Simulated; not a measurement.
# CuO2H, HSE06: a self-consistent calculation at fixed positions

Program: an electronic-structure code (development build), plane waves with its own PAW datasets. The cell is a known structure type with other elements put in, at an estimated volume. It was generated, and needn't be a real material.

## Input

Lengths are in Å, energies in eV and positions fractional. Keys for the starting density, mixing and convergence are left out.

```yaml
crystal:
  lattice:
    - [3.02344642, 0.0, 0.0]
    - [-1.51172372, 2.61838186, 0.0]
    - [-1.51172372, 0.87279093, 4.52316395]
  atoms:
    - { symbol: Cu, position: [0.0, 0.0, 0.0], spin: 1.0 }
    - { symbol: O, position: [0.6075, 0.3925, 0.8225] }
    - { symbol: O, position: [0.4246, 0.5754, 0.2738] }
    - { symbol: H, position: [0.4903, 0.5097, 0.4709] }
kpoints:
  mp_grid: { grid: [7, 7, 4], shift: [0, 0, 0] }
magnetization:
  spin_polarized: true
scf:
  occupations: { method: fermi_dirac }
hamiltonian:
  pseudopotentials: { kind: paw }
  xc: hse06
basis:
  ecutwfc: 420
```

## Result

- Free energy: -7771.0525 eV per cell, -1942.7631 eV per atom (its zero depends on the PAW datasets)
- Energy extrapolated to zero smearing: -7771.0524 eV per cell
- Valence electrons: 32
- k-points at the start of the run: 60
- Spin: collinear
- Total spin moment of the cell: about 2.0 μB

Electrons near each atom are the smooth valence density's integral over a sphere (radii in Å: Cu 1.40, O 0.95, H 0.66). The spheres may overlap, only waves up to 11 Å⁻¹ are summed, and the values aren't ionic charges. The spin moments are the program's own, from other spheres that don't overlap.

| Atom | Electrons | Spin moment, μB |
|---|---|---|
| Cu 1 | 19.02 | 1.09 |
| O 2 | 5.67 | 0.49 |
| O 3 | 5.93 | 0.12 |
| H 4 | 1.30 | 0.00 |

Long-wave Fourier components of the smooth valence density, as its integral over the cell times exp(-iG·r), in electrons:

| h k l | d, Å | Re | Im |
|---|---|---|---|
| 0 0 1 | 4.523 | 17.2 | -0.67 |
| 0 1 0 | 2.571 | 6.15 | -0.66 |
| 1 0 0 | 2.571 | 6.15 | 0.66 |
| 1 -1 -1 | 2.571 | 6.15 | -0.66 |
| 0 1 1 | 2.443 | 16.4 | -0.56 |
| 1 0 -1 | 2.443 | 16.4 | 0.56 |
| 1 -1 0 | 2.443 | 16.4 | -0.56 |
| 0 0 2 | 2.262 | 7.08 | 3.98 |
| 0 1 -1 | 2.073 | 8.08 | -1.80 |
| 1 0 1 | 2.073 | 8.08 | 1.80 |
| 1 -1 -2 | 2.073 | 8.08 | -1.80 |
| 0 1 2 | 1.884 | 15.2 | -2.68 |
| 1 0 -2 | 1.884 | 15.2 | 2.68 |
| 1 -1 1 | 1.884 | 15.2 | -2.68 |

This state isn't known to be the ground state.
